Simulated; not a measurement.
# TlIO4, r2SCAN: a self-consistent calculation at fixed positions

Program: an electronic-structure code (development build), plane waves with its own PAW datasets. The cell is a known structure type with other elements put in, at an estimated volume. It was generated, and needn't be a real material.

## Input

Lengths are in Å, energies in eV and positions fractional. Keys for the starting density, mixing and convergence are left out.

```yaml
crystal:
  lattice:
    - [0.0, 4.008704, 4.008704]
    - [4.008704, 0.0, 4.008704]
    - [4.008704, 4.008704, 0.0]
  atoms:
    - { symbol: Tl, position: [0.5, 0.5, 0.5] }
    - { symbol: I, position: [0.0, 0.0, 0.0] }
    - { symbol: O, position: [0.127, 0.127, 0.127] }
    - { symbol: O, position: [0.619, 0.127, 0.127] }
    - { symbol: O, position: [0.127, 0.127, 0.619] }
    - { symbol: O, position: [0.127, 0.619, 0.127] }
kpoints:
  mp_grid: { grid: [4, 4, 4], shift: [0.0, 0.0, 0.0] }
magnetization:
  spin_polarized: false
scf:
  occupations: { method: gaussian, width: 0.0124 }
  lower_state_search: "off"
hamiltonian:
  pseudopotentials: { kind: paw }
  xc: r2scan
basis:
  ecutwfc: 500
```

## Result

- Free energy: -21251.7977 eV per cell, -3541.9663 eV per atom (its zero depends on the PAW datasets)
- Energy extrapolated to zero smearing: -21251.7977 eV per cell
- Valence electrons: 54
- k-points at the start of the run: 8
- Spin: not polarised

Electrons near each atom are the smooth valence density's integral over a sphere (radii in Å: Tl 1.40, I 1.40, O 0.95). The spheres may overlap, only waves up to 11 Å⁻¹ are summed, and the values aren't ionic charges.

| Atom | Electrons |
|---|---|
| Tl 1 | 11.06 |
| I 2 | 16.97 |
| O 3 | 5.72 |
| O 4 | 5.72 |
| O 5 | 5.72 |
| O 6 | 5.72 |

Long-wave Fourier components of the smooth valence density, as its integral over the cell times exp(-iG·r), in electrons:

| h k l | d, Å | Re | Im |
|---|---|---|---|
| 0 0 1 | 4.629 | 10.6 | -8.01 |
| 0 1 0 | 4.629 | 10.6 | -8.01 |
| 1 0 0 | 4.629 | 10.6 | -8.01 |
| 1 1 1 | 4.629 | 10.6 | 8.01 |
| 0 1 1 | 4.009 | 20.2 | 0.00 |
| 1 0 1 | 4.009 | 20.2 | 0.00 |
| 1 1 0 | 4.009 | 20.2 | 0.00 |
| 0 1 -1 | 2.835 | 15.7 | 0.00 |
| 1 0 -1 | 2.835 | 15.7 | 0.00 |
| 1 1 2 | 2.835 | 15.7 | 0.00 |
| 1 2 1 | 2.835 | 15.7 | 0.00 |
| 1 -1 0 | 2.835 | 15.7 | 0.00 |
| 2 1 1 | 2.835 | 15.7 | 0.00 |
| 0 1 2 | 2.417 | -2.66 | -5.36 |

This state isn't known to be the ground state.
